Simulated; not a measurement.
# Sc4Ru4Si4, a composed functional: a self-consistent calculation at fixed positions

Program: an electronic-structure code (development build), plane waves with its own PAW datasets. The cell is a slab in vacuum. It was generated, and needn't be a real material.

## Input

Lengths are in Å, energies in eV and positions fractional. Keys for the starting density, mixing and convergence are left out.

```yaml
crystal:
  lattice:
    - [6.540352, 0.0, 0.0]
    - [0.013609, -6.81806, 0.0]
    - [0.0, 0.0, 15.513613]
  atoms:
    - { symbol: Sc, position: [0.033151, 0.148354, 0.20294] }
    - { symbol: Sc, position: [0.508523, 0.681708, 0.076482] }
    - { symbol: Sc, position: [0.52233, 0.336692, 0.187111] }
    - { symbol: Sc, position: [0.977517, 0.830776, 0.066474] }
    - { symbol: Ru, position: [0.177688, 0.549603, 0.190874] }
    - { symbol: Ru, position: [0.356586, 0.073453, 0.055878] }
    - { symbol: Ru, position: [0.633951, 0.940914, 0.192138] }
    - { symbol: Ru, position: [0.81474, 0.404007, 0.05469] }
    - { symbol: Si, position: [0.809734, 0.601614, 0.202066] }
    - { symbol: Si, position: [0.747548, 0.088368, 0.085607] }
    - { symbol: Si, position: [0.275547, 0.891704, 0.187763] }
    - { symbol: Si, position: [0.202183, 0.36195, 0.072062] }
kpoints:
  mp_grid: { grid: [3, 3, 1], shift: [0.5, 0.5, 0.0] }
magnetization:
  spin_polarized: false
scf:
  occupations: { method: fermi_dirac }
  lower_state_search: "off"
hamiltonian:
  pseudopotentials: { kind: paw }
  xc: { exchange: slater, correlation: lda }
basis:
  ecutwfc: 420
```

## Result

- Free energy: -33818.9619 eV per cell, -2818.2468 eV per atom (its zero depends on the PAW datasets)
- Energy extrapolated to zero smearing: -33818.7528 eV per cell
- Valence electrons: 124
- k-points at the start of the run: 5
- Spin: not polarised

Electrons near each atom are the smooth valence density's integral over a sphere (radii in Å: Sc 1.40, Ru 1.40, Si 1.40). The spheres may overlap, only waves up to 11 Å⁻¹ are summed, and the values aren't ionic charges.

| Atom | Electrons |
|---|---|
| Sc 1 | 9.70 |
| Sc 2 | 9.69 |
| Sc 3 | 9.74 |
| Sc 4 | 9.70 |
| Ru 5 | 15.36 |
| Ru 6 | 15.25 |
| Ru 7 | 15.51 |
| Ru 8 | 15.17 |
| Si 9 | 3.36 |
| Si 10 | 4.42 |
| Si 11 | 3.79 |
| Si 12 | 3.83 |

Long-wave Fourier components of the smooth valence density, as its integral over the cell times exp(-iG·r), in electrons:

| h k l | d, Å | Re | Im |
|---|---|---|---|
| 0 0 1 | 15.514 | 76.6 | -80.2 |
| 0 0 2 | 7.757 | -3.62 | -76.7 |
| 0 1 0 | 6.818 | 2.71 | -4.00 |
| 1 0 0 | 6.540 | -5.24 | 0.91 |
| 0 1 1 | 6.242 | 0.35 | -4.14 |
| 0 1 -1 | 6.242 | 3.42 | -1.31 |
| 1 0 1 | 6.027 | -4.96 | 5.79 |
| 1 0 -1 | 6.027 | -2.78 | -1.29 |
| 0 0 3 | 5.171 | -26.2 | -22.3 |
| 0 1 2 | 5.121 | 0.19 | -2.10 |
| 0 1 -2 | 5.121 | 1.14 | 0.46 |
| 1 0 2 | 5.000 | 0.46 | 9.31 |
| 1 0 -2 | 5.000 | -0.75 | -0.98 |
| 1 1 0 | 4.725 | -9.40 | -0.99 |

This state isn't known to be the ground state.
